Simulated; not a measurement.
# O8S2Hg4, RPBE: a self-consistent calculation at fixed positions

Program: an electronic-structure code (development build), plane waves with its own PAW datasets. The cell matches entry 1527303 of the Crystallography Open Database, at 0.965 times its volume per atom.

## Input

Lengths are in Å, energies in eV and positions fractional. Keys for the starting density, mixing and convergence are left out.

```yaml
crystal:
  lattice:
    - [6.20654918, 0.0, 0.0]
    - [0.0, 4.375379, 0.0]
    - [-0.25396628, 0.0, 8.26497263]
  atoms:
    - { symbol: O, position: [0.693, 0.394, 0.262] }
    - { symbol: O, position: [0.307, 0.394, 0.238] }
    - { symbol: O, position: [0.307, 0.606, 0.738] }
    - { symbol: O, position: [0.693, 0.606, 0.762] }
    - { symbol: S, position: [0.5, 0.566, 0.75] }
    - { symbol: S, position: [0.5, 0.434, 0.25] }
    - { symbol: O, position: [0.497, 0.767, 0.104] }
    - { symbol: O, position: [0.503, 0.767, 0.396] }
    - { symbol: O, position: [0.503, 0.233, 0.896] }
    - { symbol: O, position: [0.497, 0.233, 0.604] }
    - { symbol: Hg, position: [0.1929, 0.0524, 0.9797] }
    - { symbol: Hg, position: [0.8071, 0.0524, 0.5203] }
    - { symbol: Hg, position: [0.8071, 0.9476, 0.0203] }
    - { symbol: Hg, position: [0.1929, 0.9476, 0.4797] }
kpoints:
  mp_grid: { grid: [3, 4, 2], shift: [0.0, 0.0, 0.0] }
magnetization:
  spin_polarized: false
scf:
  occupations: { method: cold, width: 0.053 }
  lower_state_search: "off"
hamiltonian:
  pseudopotentials: { kind: paw }
  xc: rpbe
basis:
  ecutwfc: 420
```

## Result

- Free energy: -61648.7431 eV per cell, -4403.4816 eV per atom (its zero depends on the PAW datasets)
- Energy extrapolated to zero smearing: -61648.7431 eV per cell
- Valence electrons: 140
- k-points at the start of the run: 12
- Spin: not polarised

Electrons near each atom are the smooth valence density's integral over a sphere (radii in Å: O 0.95, S 1.32, Hg 1.40). The spheres may overlap, only waves up to 11 Å⁻¹ are summed, and the values aren't ionic charges.

| Atom | Electrons |
|---|---|
| O 1 | 6.32 |
| O 2 | 6.32 |
| O 3 | 6.32 |
| O 4 | 6.32 |
| S 5 | 10.96 |
| S 6 | 10.96 |
| O 7 | 5.61 |
| O 8 | 5.61 |
| O 9 | 5.61 |
| O 10 | 5.61 |
| Hg 11 | 18.63 |
| Hg 12 | 18.63 |
| Hg 13 | 18.63 |
| Hg 14 | 18.63 |

Long-wave Fourier components of the smooth valence density, as its integral over the cell times exp(-iG·r), in electrons:

| h k l | d, Å | Re | Im |
|---|---|---|---|
| 1 0 0 | 6.204 | -14.9 | 0.00 |
| 0 1 0 | 4.375 | 38.8 | 0.00 |
| 0 0 2 | 4.133 | 37.7 | 0.00 |
| 0 1 1 | 3.867 | -0.06 | 0.00 |
| 0 1 -1 | 3.867 | 0.06 | 0.00 |
| 1 1 0 | 3.575 | 27.9 | 0.00 |
| 1 -1 0 | 3.575 | 27.9 | 0.00 |
| 1 0 -2 | 3.489 | 16.5 | 0.00 |
| 1 0 2 | 3.392 | 35.9 | 0.00 |
| 1 1 -1 | 3.303 | -12.0 | 0.00 |
| 1 -1 -1 | 3.303 | 12.0 | 0.00 |
| 1 1 1 | 3.261 | -21.0 | 0.00 |
| 1 -1 1 | 3.261 | 21.0 | 0.00 |
| 2 0 0 | 3.102 | -28.6 | 0.00 |

This state isn't known to be the ground state.
